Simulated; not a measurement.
# CuPt2Sr2Cl2, a composed functional: a self-consistent calculation at fixed positions

Program: an electronic-structure code (development build), plane waves with its own PAW datasets. The cell is a known structure type with other elements put in, at an estimated volume. It was generated, and needn't be a real material.

## Input

Lengths are in Å, energies in eV and positions fractional. Keys for the starting density, mixing and convergence are left out.

```yaml
crystal:
  lattice:
    - [0.0, 4.10758095, 0.0]
    - [4.10758095, 0.0, 0.0]
    - [2.05379047, 2.05379047, -7.95538267]
  atoms:
    - { symbol: Cu, position: [0.0, 0.0, 0.0] }
    - { symbol: Pt, position: [0.5, 0.0, 0.0] }
    - { symbol: Pt, position: [0.0, 0.5, 0.0] }
    - { symbol: Sr, position: [0.3957, 0.3957, 0.2086] }
    - { symbol: Sr, position: [0.6043, 0.6043, 0.7914] }
    - { symbol: Cl, position: [0.1826, 0.1826, 0.6348] }
    - { symbol: Cl, position: [0.8174, 0.8174, 0.3652] }
kpoints:
  mp_grid: { grid: [5, 5, 3], shift: [0.0, 0.0, 0.0] }
magnetization:
  spin_polarized: false
scf:
  occupations: { method: gaussian, width: 0.0331 }
  lower_state_search: "off"
hamiltonian:
  pseudopotentials: { kind: paw }
  xc: { exchange: pbe, correlation: pbe }
basis:
  ecutwfc: 420
```

## Result

- Free energy: -40917.5526 eV per cell, -5845.3647 eV per atom (its zero depends on the PAW datasets)
- Energy extrapolated to zero smearing: -40917.5520 eV per cell
- Valence electrons: 89
- k-points at the start of the run: 24
- Spin: not polarised

Electrons near each atom are the smooth valence density's integral over a sphere (radii in Å: Cu 1.40, Pt 1.40, Sr 1.40, Cl 1.28). The spheres may overlap, only waves up to 11 Å⁻¹ are summed, and the values aren't ionic charges.

| Atom | Electrons |
|---|---|
| Cu 1 | 21.31 |
| Pt 2 | 17.97 |
| Pt 3 | 17.97 |
| Sr 4 | 8.43 |
| Sr 5 | 8.43 |
| Cl 6 | 6.22 |
| Cl 7 | 6.22 |

Long-wave Fourier components of the smooth valence density, as its integral over the cell times exp(-iG·r), in electrons:

| h k l | d, Å | Re | Im |
|---|---|---|---|
| 0 0 1 | 7.955 | 47.5 | 0.00 |
| 0 0 2 | 3.978 | 31.2 | 0.00 |
| 0 1 0 | 3.977 | 10.3 | 0.00 |
| 0 1 1 | 3.977 | 10.3 | 0.00 |
| 1 0 0 | 3.977 | 10.3 | 0.00 |
| 1 0 1 | 3.977 | 10.3 | 0.00 |
| 0 1 -1 | 3.248 | 11.3 | 0.00 |
| 1 0 -1 | 3.248 | 11.3 | 0.00 |
| 0 1 2 | 3.248 | 11.3 | 0.00 |
| 1 0 2 | 3.248 | 11.3 | 0.00 |
| 1 1 1 | 2.905 | 8.82 | 0.00 |
| 1 -1 0 | 2.905 | 8.82 | 0.00 |
| 1 1 0 | 2.728 | -7.86 | 0.00 |
| 1 1 2 | 2.728 | -7.86 | 0.00 |

This state isn't known to be the ground state.
